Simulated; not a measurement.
# La2O2F2, PBE: a self-consistent calculation at fixed positions

Program: an electronic-structure code (development build), plane waves with its own PAW datasets. The cell is a crystal's, with a point defect. It was generated, and needn't be a real material. It carries a charge of +2 e.

## Input

Lengths are in Å, energies in eV and positions fractional. Keys for the starting density, mixing and convergence are left out.

```yaml
crystal:
  lattice:
    - [1.993851, 3.490366, -0.026757]
    - [-2.035499, 3.514412, 0.041557]
    - [-0.099721, -2.320716, 6.520871]
  atoms:
    - { symbol: La, position: [0.223784, 0.297096, 0.747744] }
    - { symbol: La, position: [0.720666, 0.749341, 0.24777] }
    - { symbol: O, position: [0.279061, 0.375437, 0.113407] }
    - { symbol: F, position: [0.666585, 0.641324, 0.917745] }
    - { symbol: O, position: [0.068053, 0.215272, 0.380553] }
    - { symbol: F, position: [0.900181, 0.862347, 0.578393] }
kpoints:
  mp_grid: { grid: [5, 5, 3], shift: [0.5, 0.0, 0.5] }
magnetization:
  spin_polarized: false
scf:
  occupations: { method: fermi_dirac }
  lower_state_search: "off"
hamiltonian:
  pseudopotentials: { kind: paw }
  xc: pbe
total_charge: 2
basis:
  ecutwfc: 420
```

## Result

- Free energy: -15278.8686 eV per cell, -2546.4781 eV per atom (its zero depends on the PAW datasets)
- Energy extrapolated to zero smearing: -15278.7509 eV per cell
- Valence electrons: 46
- k-points at the start of the run: 38
- Spin: not polarised

Electrons near each atom are the smooth valence density's integral over a sphere (radii in Å: La 1.40, O 0.95, F 0.96). The spheres may overlap, only waves up to 11 Å⁻¹ are summed, and the values aren't ionic charges.

| Atom | Electrons |
|---|---|
| La 1 | 7.96 |
| La 2 | 8.30 |
| O 3 | 5.41 |
| F 4 | 6.72 |
| O 5 | 5.45 |
| F 6 | 6.72 |

Long-wave Fourier components of the smooth valence density, as the integral over the cell of the density times exp(-iG·r), in electrons:

| h k l | d, Å | Re | Im |
|---|---|---|---|
| 0 0 1 | 6.523 | 0.05 | -1.27 |
| 0 1 0 | 3.474 | -3.73 | 1.17 |
| 1 1 -1 | 3.445 | -1.26 | -5.19 |
| 1 0 0 | 3.404 | 5.16 | 1.81 |
| 1 0 -1 | 3.302 | -11.3 | -0.66 |
| 1 1 0 | 3.301 | -14.5 | -0.65 |
| 0 1 -1 | 3.270 | -9.16 | 0.88 |
| 0 0 2 | 3.261 | -2.09 | -0.07 |
| 0 1 1 | 2.896 | -10.4 | 1.14 |
| 1 1 -2 | 2.842 | -10.3 | 1.13 |
| 1 0 1 | 2.796 | -10.1 | -0.65 |
| 1 0 -2 | 2.634 | 4.74 | 4.49 |
| 1 1 1 | 2.615 | -4.57 | -2.00 |
| 0 1 -2 | 2.572 | -0.24 | 5.04 |

This state isn't known to be the ground state.
